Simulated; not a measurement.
# Au3In3Nd3B2Na2Si4K4, PBE: a self-consistent calculation at fixed positions

Program: an electronic-structure code (development build), plane waves with its own PAW datasets. The cell is a stack of two films. It was generated, and needn't be a real material.

## Input

Lengths are in Å, energies in eV and positions fractional. Keys for the starting density, mixing and convergence are left out.

```yaml
crystal:
  lattice:
    - [6.428569, 0.036277, 0.003996]
    - [-3.177347, 6.558078, -0.04155]
    - [0.008634, -0.083939, 13.865445]
  atoms:
    - { symbol: Au, position: [0.644059, 0.189407, 0.288066] }
    - { symbol: Au, position: [0.287502, 0.508734, 0.091248] }
    - { symbol: Au, position: [0.941264, 0.858911, 0.101513] }
    - { symbol: In, position: [0.870037, 0.453947, 0.099536] }
    - { symbol: In, position: [0.642047, 0.965233, 0.091539] }
    - { symbol: In, position: [0.391302, 0.194681, 0.095207] }
    - { symbol: Nd, position: [0.202505, 0.767315, 0.283904] }
    - { symbol: Nd, position: [0.627985, 0.600917, 0.274684] }
    - { symbol: Nd, position: [0.060176, 0.208872, 0.279677] }
    - { symbol: B, position: [0.810448, 0.287878, 0.805964] }
    - { symbol: Na, position: [0.559593, 0.746851, 0.7372] }
    - { symbol: Na, position: [0.100527, 0.803397, 0.896436] }
    - { symbol: Si, position: [0.484927, 0.60104, 0.455964] }
    - { symbol: Si, position: [0.663184, 0.985277, 0.59794] }
    - { symbol: K, position: [0.242737, 0.133446, 0.709024] }
    - { symbol: K, position: [0.409946, 0.439443, 0.914782] }
    - { symbol: B, position: [0.583246, 0.774406, 0.525164] }
    - { symbol: Si, position: [0.712652, 0.059512, 0.861774] }
    - { symbol: Si, position: [0.925437, 0.510765, 0.760968] }
    - { symbol: K, position: [0.195992, 0.063486, 0.467344] }
    - { symbol: K, position: [0.920633, 0.516263, 0.585576] }
kpoints:
  mp_grid: { grid: [3, 3, 2], shift: [0.5, 0.5, 0.5] }
magnetization:
  spin_polarized: false
scf:
  occupations: { method: gaussian, width: 0.0817 }
  lower_state_search: "off"
hamiltonian:
  pseudopotentials: { kind: paw }
  xc: pbe
basis:
  ecutwfc: 420
```

## Result

- Free energy: -90195.6922 eV per cell, -4295.0330 eV per atom (its zero depends on the PAW datasets)
- Energy extrapolated to zero smearing: -90195.5529 eV per cell
- Valence electrons: 214
- k-points at the start of the run: 9
- Spin: not polarised

Electrons near each atom are the smooth valence density's integral over a sphere (radii in Å: Au 1.40, In 1.40, Nd 1.40, B 1.15, Na 1.40, Si 1.40, K 1.40). The spheres may overlap, only waves up to 11 Å⁻¹ are summed, and the values aren't ionic charges.

| Atom | Electrons |
|---|---|
| Au 1 | 17.89 |
| Au 2 | 17.96 |
| Au 3 | 17.99 |
| In 4 | 11.57 |
| In 5 | 11.61 |
| In 6 | 11.59 |
| Nd 7 | 11.54 |
| Nd 8 | 11.63 |
| Nd 9 | 11.62 |
| B 10 | 3.36 |
| Na 11 | 8.40 |
| Na 12 | 8.27 |
| Si 13 | 4.01 |
| Si 14 | 3.52 |
| K 15 | 7.81 |
| K 16 | 7.93 |
| B 17 | 3.51 |
| Si 18 | 3.46 |
| Si 19 | 3.85 |
| K 20 | 7.87 |
| K 21 | 7.95 |

Long-wave Fourier components of the smooth valence density, as its integral over the cell times exp(-iG·r), in electrons:

| h k l | d, Å | Re | Im |
|---|---|---|---|
| 0 0 1 | 13.865 | 39.6 | -59.4 |
| 0 0 2 | 6.932 | -21.3 | -34.6 |
| 0 1 0 | 6.575 | -0.88 | 0.58 |
| 0 1 -1 | 5.969 | 3.27 | 6.53 |
| 0 1 1 | 5.914 | -17.9 | 3.44 |
| 1 0 0 | 5.801 | -2.51 | -0.22 |
| 1 -1 0 | 5.750 | 5.46 | -4.83 |
| 1 0 -1 | 5.359 | -2.50 | -4.85 |
| 1 0 1 | 5.344 | 7.14 | -4.01 |
| 1 -1 1 | 5.323 | 5.53 | 5.98 |
| 1 -1 -1 | 5.299 | 8.87 | -0.87 |
| 0 1 -2 | 4.800 | -8.87 | 3.69 |
| 0 1 2 | 4.742 | 1.23 | 12.4 |
| 0 0 3 | 4.622 | 2.00 | -18.9 |

This state isn't known to be the ground state.
